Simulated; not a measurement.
# Se3ZrTi, PBE0: a self-consistent calculation at fixed positions

Program: an electronic-structure code (development build), plane waves with its own PAW datasets. The system is an isolated atom, molecule or cluster in a periodic box.

## Input

Lengths are in Å, energies in eV and positions fractional. Keys for the starting density, mixing and convergence are left out.

```yaml
crystal:
  lattice:
    - [16.174493, 0.0, 0.0]
    - [0.0, 16.174493, 0.0]
    - [0.0, 0.0, 16.174493]
  atoms:
    - { symbol: Se, position: [0.5, 0.5, 0.5] }
    - { symbol: Zr, position: [0.409949631, 0.5, 0.379184882] }
    - { symbol: Ti, position: [0.409949631, 0.391673835, 0.562238091] }
    - { symbol: Se, position: [0.5, 0.608326165, 0.316946791] }
    - { symbol: Se, position: [0.319899262, 0.391673835, 0.441422973] }
kpoints:
  mp_grid: { grid: [1, 1, 1], shift: [0, 0, 0] }
magnetization:
  spin_polarized: false
scf:
  occupations: { method: fermi_dirac, width: 0.0312 }
hamiltonian:
  pseudopotentials: { kind: paw }
  xc: pbe0
basis:
  ecutwfc: 420
```

## Result

- Free energy: -23094.9876 eV per cell, -4618.9975 eV per atom (its zero depends on the PAW datasets)
- Valence electrons: 72
- k-points at the start of the run: 1
- Spin: not polarised

Electrons near each atom are the smooth valence density's integral over a sphere (radii in Å: Se 1.40, Zr 1.40, Ti 1.40). The spheres may overlap, only waves up to 11 Å⁻¹ are summed, and the values aren't ionic charges.

| Atom | Electrons |
|---|---|
| Se 1 | 15.11 |
| Zr 2 | 10.00 |
| Ti 3 | 10.63 |
| Se 4 | 14.93 |
| Se 5 | 15.15 |

Long-wave Fourier components of the smooth valence density, as its integral over the cell times exp(-iG·r), in electrons:

| h k l | d, Å | Re | Im |
|---|---|---|---|
| 0 0 1 | 16.174 | -56.2 | -23.8 |
| 0 1 0 | 16.174 | -60.9 | -7.05 |
| 1 0 0 | 16.174 | -57.9 | -26.6 |
| 0 1 1 | 11.437 | 56.2 | 31.5 |
| 0 1 -1 | 11.437 | 40.0 | -8.04 |
| 1 0 1 | 11.437 | 37.0 | 42.8 |
| 1 0 -1 | 11.437 | 50.6 | 3.41 |
| 1 1 0 | 11.437 | 37.0 | 21.6 |
| 1 -1 0 | 11.437 | 62.4 | 21.4 |
| 1 1 1 | 9.338 | -30.3 | -38.3 |
| 1 1 -1 | 9.338 | -23.0 | -9.30 |
| 1 -1 1 | 9.338 | -34.4 | -31.4 |
| 1 -1 -1 | 9.338 | -65.6 | 4.88 |
| 0 0 2 | 8.087 | 24.8 | 24.4 |

This state isn't known to be the ground state.
